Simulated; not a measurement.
# IrSn2, LDA: a self-consistent calculation at fixed positions

Program: an electronic-structure code (development build), plane waves with its own PAW datasets. The cell matches entry 9009019 of the Crystallography Open Database, at 0.971 times its volume per atom.

## Input

Lengths are in Å, energies in eV and positions fractional. Keys for the starting density, mixing and convergence are left out.

```yaml
crystal:
  lattice:
    - [0.0, 3.137833, 3.137833]
    - [3.137833, 0.0, 3.137833]
    - [3.137833, 3.137833, 0.0]
  atoms:
    - { symbol: Ir, position: [0.0, 0.0, 0.0] }
    - { symbol: Sn, position: [0.25, 0.25, 0.25] }
    - { symbol: Sn, position: [0.75, 0.75, 0.75] }
kpoints:
  mp_grid: { grid: [5, 5, 5], shift: [0.0, 0.0, 0.0] }
magnetization:
  spin_polarized: false
scf:
  occupations: { method: gaussian, width: 0.154 }
  lower_state_search: "off"
hamiltonian:
  pseudopotentials: { kind: paw }
  xc: lda
basis:
  ecutwfc: 420
```

## Result

- Free energy: -23423.3342 eV per cell, -7807.7781 eV per atom (its zero depends on the PAW datasets)
- Energy extrapolated to zero smearing: -23423.3270 eV per cell
- Valence electrons: 45
- k-points at the start of the run: 10
- Spin: not polarised

Electrons near each atom are the smooth valence density's integral over a sphere (radii in Å: Ir 1.40, Sn 1.40). The spheres may overlap, only waves up to 11 Å⁻¹ are summed, and the values aren't ionic charges.

| Atom | Electrons |
|---|---|
| Ir 1 | 16.23 |
| Sn 2 | 12.44 |
| Sn 3 | 12.44 |

Long-wave Fourier components of the smooth valence density, as its integral over the cell times exp(-iG·r), in electrons:

| h k l | d, Å | Re | Im |
|---|---|---|---|
| 0 0 1 | 3.623 | 11.8 | 0.00 |
| 0 1 0 | 3.623 | 11.8 | 0.00 |
| 1 0 0 | 3.623 | 11.8 | 0.00 |
| 1 1 1 | 3.623 | 11.8 | 0.00 |
| 0 1 1 | 3.138 | -6.47 | 0.00 |
| 1 0 1 | 3.138 | -6.47 | 0.00 |
| 1 1 0 | 3.138 | -6.47 | 0.00 |
| 1 2 1 | 2.219 | 18.6 | 0.00 |
| 2 1 1 | 2.219 | 18.6 | 0.00 |
| 0 1 -1 | 2.219 | 18.6 | 0.00 |
| 1 0 -1 | 2.219 | 18.6 | 0.00 |
| 1 1 2 | 2.219 | 18.6 | 0.00 |
| 1 -1 0 | 2.219 | 18.6 | 0.00 |
| 0 1 2 | 1.892 | 5.02 | 0.00 |

This state isn't known to be the ground state.
